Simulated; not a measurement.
# AuO2H4, r2SCAN: a self-consistent calculation at fixed positions

Program: an electronic-structure code (development build), plane waves with its own PAW datasets. The system is an isolated atom, molecule or cluster in a periodic box.

## Input

Lengths are in Å, energies in eV and positions fractional. Keys for the starting density, mixing and convergence are left out.

```yaml
crystal:
  lattice:
    - [10.816478, 0.0, 0.0]
    - [0.0, 13.776992, 0.0]
    - [0.0, 0.0, 12.00555]
  atoms:
    - { symbol: Au, position: [0.501226329, 0.499791868, 0.498703376] }
    - { symbol: O, position: [0.544611492, 0.63080919, 0.437113296] }
    - { symbol: H, position: [0.524249821, 0.657807569, 0.36449072] }
    - { symbol: H, position: [0.595440268, 0.682375399, 0.473105326] }
    - { symbol: O, position: [0.45416948, 0.366745965, 0.560930341] }
    - { symbol: H, position: [0.404559732, 0.317624601, 0.525890419] }
    - { symbol: H, position: [0.476959996, 0.340074961, 0.63550928] }
kpoints:
  mp_grid: { grid: [1, 1, 1], shift: [0.0, 0.0, 0.0] }
magnetization:
  spin_polarized: false
scf:
  occupations: { method: fermi_dirac, width: 0.0101 }
  lower_state_search: "off"
hamiltonian:
  pseudopotentials: { kind: paw }
  xc: r2scan
total_charge: -1
basis:
  ecutwfc: 500
```

## Result

- Free energy: -14361.7578 eV per cell, -2051.6797 eV per atom (its zero depends on the PAW datasets)
- Energy extrapolated to zero smearing: -14361.7578 eV per cell
- Valence electrons: 36
- k-points at the start of the run: 1
- Spin: not polarised

Electrons near each atom are the smooth valence density's integral over a sphere (radii in Å: Au 1.40, O 0.95, H 0.66). The spheres may overlap, only waves up to 11 Å⁻¹ are summed, and the values aren't ionic charges.

| Atom | Electrons |
|---|---|
| Au 1 | 17.95 |
| O 2 | 6.02 |
| H 3 | 1.03 |
| H 4 | 0.97 |
| O 5 | 6.01 |
| H 6 | 1.06 |
| H 7 | 0.96 |

Long-wave Fourier components of the smooth valence density, as its integral over the cell times exp(-iG·r), in electrons:

| h k l | d, Å | Re | Im |
|---|---|---|---|
| 0 1 0 | 13.777 | -28.6 | -0.08 |
| 0 0 1 | 12.006 | -32.8 | -0.22 |
| 1 0 0 | 10.816 | -33.3 | 0.12 |
| 0 1 1 | 9.051 | 31.5 | 0.32 |
| 0 1 -1 | 9.051 | 22.0 | -0.13 |
| 1 1 0 | 8.508 | 23.4 | -0.05 |
| 1 -1 0 | 8.508 | 30.6 | -0.21 |
| 1 0 1 | 8.036 | 32.3 | 0.11 |
| 1 0 -1 | 8.036 | 29.0 | -0.32 |
| 1 1 1 | 6.941 | -27.5 | -0.18 |
| 1 1 -1 | 6.941 | -16.8 | 0.25 |
| 1 -1 1 | 6.941 | -25.1 | -0.01 |
| 1 -1 -1 | 6.941 | -31.8 | 0.43 |
| 0 2 0 | 6.888 | 14.5 | 0.03 |

This state isn't known to be the ground state.
